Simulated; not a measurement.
# Pb4Pd2, PBE: a self-consistent calculation at fixed positions

Program: an electronic-structure code (development build), plane waves with its own PAW datasets. The cell is strained, with displaced atoms. It was generated, and needn't be a real material.

## Input

Lengths are in Å, energies in eV and positions fractional. Keys for the starting density, mixing and convergence are left out.

```yaml
crystal:
  lattice:
    - [-3.400276, 3.454925, 2.800934]
    - [3.490414, -3.563303, 3.034027]
    - [3.292913, 3.45594, -2.928188]
  atoms:
    - { symbol: Pb, position: [0.691539, 0.162197, 0.822913] }
    - { symbol: Pb, position: [0.138215, 0.324441, 0.465859] }
    - { symbol: Pb, position: [0.342271, 0.834966, 0.153224] }
    - { symbol: Pb, position: [0.856076, 0.64135, 0.487284] }
    - { symbol: Pd, position: [0.205139, 0.227787, 0.009769] }
    - { symbol: Pd, position: [0.751372, 0.738943, 0.984429] }
kpoints:
  mp_grid: { grid: [4, 4, 4], shift: [0.5, 0.5, 0.5] }
magnetization:
  spin_polarized: false
scf:
  occupations: { method: gaussian, width: 0.0165 }
  lower_state_search: "off"
hamiltonian:
  pseudopotentials: { kind: paw }
  xc: pbe
basis:
  ecutwfc: 420
```

## Result

- Free energy: -61571.6172 eV per cell, -10261.9362 eV per atom (its zero depends on the PAW datasets)
- Energy extrapolated to zero smearing: -61571.6167 eV per cell
- Valence electrons: 92
- k-points at the start of the run: 32
- Spin: not polarised

Electrons near each atom are the smooth valence density's integral over a sphere (radii in Å: Pb 1.40, Pd 1.40). The spheres may overlap, only waves up to 11 Å⁻¹ are summed, and the values aren't ionic charges.

| Atom | Electrons |
|---|---|
| Pb 1 | 12.08 |
| Pb 2 | 12.11 |
| Pb 3 | 12.05 |
| Pb 4 | 12.05 |
| Pd 5 | 17.40 |
| Pd 6 | 17.30 |

Long-wave Fourier components of the smooth valence density, as the integral over the cell of the density times exp(-iG·r), in electrons:

| h k l | d, Å | Re | Im |
|---|---|---|---|
| 1 -1 0 | 4.913 | 15.4 | 2.85 |
| 0 0 1 | 4.765 | 19.8 | -1.74 |
| 0 1 -1 | 4.536 | 5.93 | 0.46 |
| 0 1 0 | 4.487 | 0.53 | -0.99 |
| 1 0 0 | 4.377 | 7.79 | 1.77 |
| 1 0 -1 | 4.356 | 5.48 | 0.34 |
| 1 -1 1 | 3.452 | 12.0 | 1.45 |
| 1 -1 -1 | 3.389 | 11.6 | 3.24 |
| 1 1 -1 | 2.915 | 7.33 | -7.68 |
| 1 -2 1 | 2.802 | 18.9 | -0.92 |
| 1 -2 0 | 2.774 | -22.4 | 3.65 |
| 0 1 -2 | 2.716 | -17.6 | 3.77 |
| 2 -1 0 | 2.696 | 22.7 | -1.10 |
| 0 1 1 | 2.684 | 18.4 | 2.60 |

This state isn't known to be the ground state.
